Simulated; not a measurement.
# As4Sn2, PBE: a self-consistent calculation at fixed positions

Program: an electronic-structure code (development build), plane waves with its own PAW datasets. The cell is a known structure type with other elements put in, at an estimated volume. It was generated, and needn't be a real material.

## Input

Lengths are in Å, energies in eV and positions fractional. Keys for the starting density, mixing and convergence are left out.

```yaml
crystal:
  lattice:
    - [4.024402, 0.0, 0.0]
    - [0.0, 4.024402, 0.0]
    - [0.0, 0.0, 8.24252]
  atoms:
    - { symbol: As, position: [0.0, 0.5, 0.33] }
    - { symbol: As, position: [0.5, 0.0, 0.67] }
    - { symbol: As, position: [0.0, 0.0, 0.0] }
    - { symbol: As, position: [0.5, 0.5, 0.0] }
    - { symbol: Sn, position: [0.0, 0.5, 0.735] }
    - { symbol: Sn, position: [0.5, 0.0, 0.265] }
kpoints:
  mp_grid: { grid: [5, 5, 3], shift: [0.0, 0.0, 0.5] }
magnetization:
  spin_polarized: false
scf:
  occupations: { method: gaussian, width: 0.2108 }
  lower_state_search: "off"
hamiltonian:
  pseudopotentials: { kind: paw }
  xc: pbe
basis:
  ecutwfc: 420
```

## Result

- Free energy: -31470.7733 eV per cell, -5245.1289 eV per atom (its zero depends on the PAW datasets)
- Energy extrapolated to zero smearing: -31470.7324 eV per cell
- Valence electrons: 88
- k-points at the start of the run: 12
- Spin: not polarised

Electrons near each atom are the smooth valence density's integral over a sphere (radii in Å: As 1.40, Sn 1.40). The spheres may overlap, only waves up to 11 Å⁻¹ are summed, and the values aren't ionic charges.

| Atom | Electrons |
|---|---|
| As 1 | 13.82 |
| As 2 | 13.82 |
| As 3 | 13.88 |
| As 4 | 13.88 |
| Sn 5 | 12.16 |
| Sn 6 | 12.16 |

Long-wave Fourier components of the smooth valence density, as its integral over the cell times exp(-iG·r), in electrons:

| h k l | d, Å | Re | Im |
|---|---|---|---|
| 0 0 1 | 8.242 | 12.1 | 0.00 |
| 0 0 2 | 4.121 | -8.97 | 0.00 |
| 0 1 1 | 3.616 | 0.00 | 0.97 |
| 0 1 -1 | 3.616 | 0.00 | -0.97 |
| 1 0 1 | 3.616 | 0.00 | -0.97 |
| 1 0 -1 | 3.616 | 0.00 | 0.97 |
| 0 1 2 | 2.879 | 0.00 | -13.5 |
| 0 1 -2 | 2.879 | 0.00 | 13.5 |
| 1 0 2 | 2.879 | 0.00 | 13.5 |
| 1 0 -2 | 2.879 | 0.00 | -13.5 |
| 1 1 0 | 2.846 | -15.4 | 0.00 |
| 1 -1 0 | 2.846 | -15.4 | 0.00 |
| 0 0 3 | 2.748 | 41.8 | 0.00 |
| 1 1 1 | 2.690 | 28.8 | 0.00 |

This state isn't known to be the ground state.
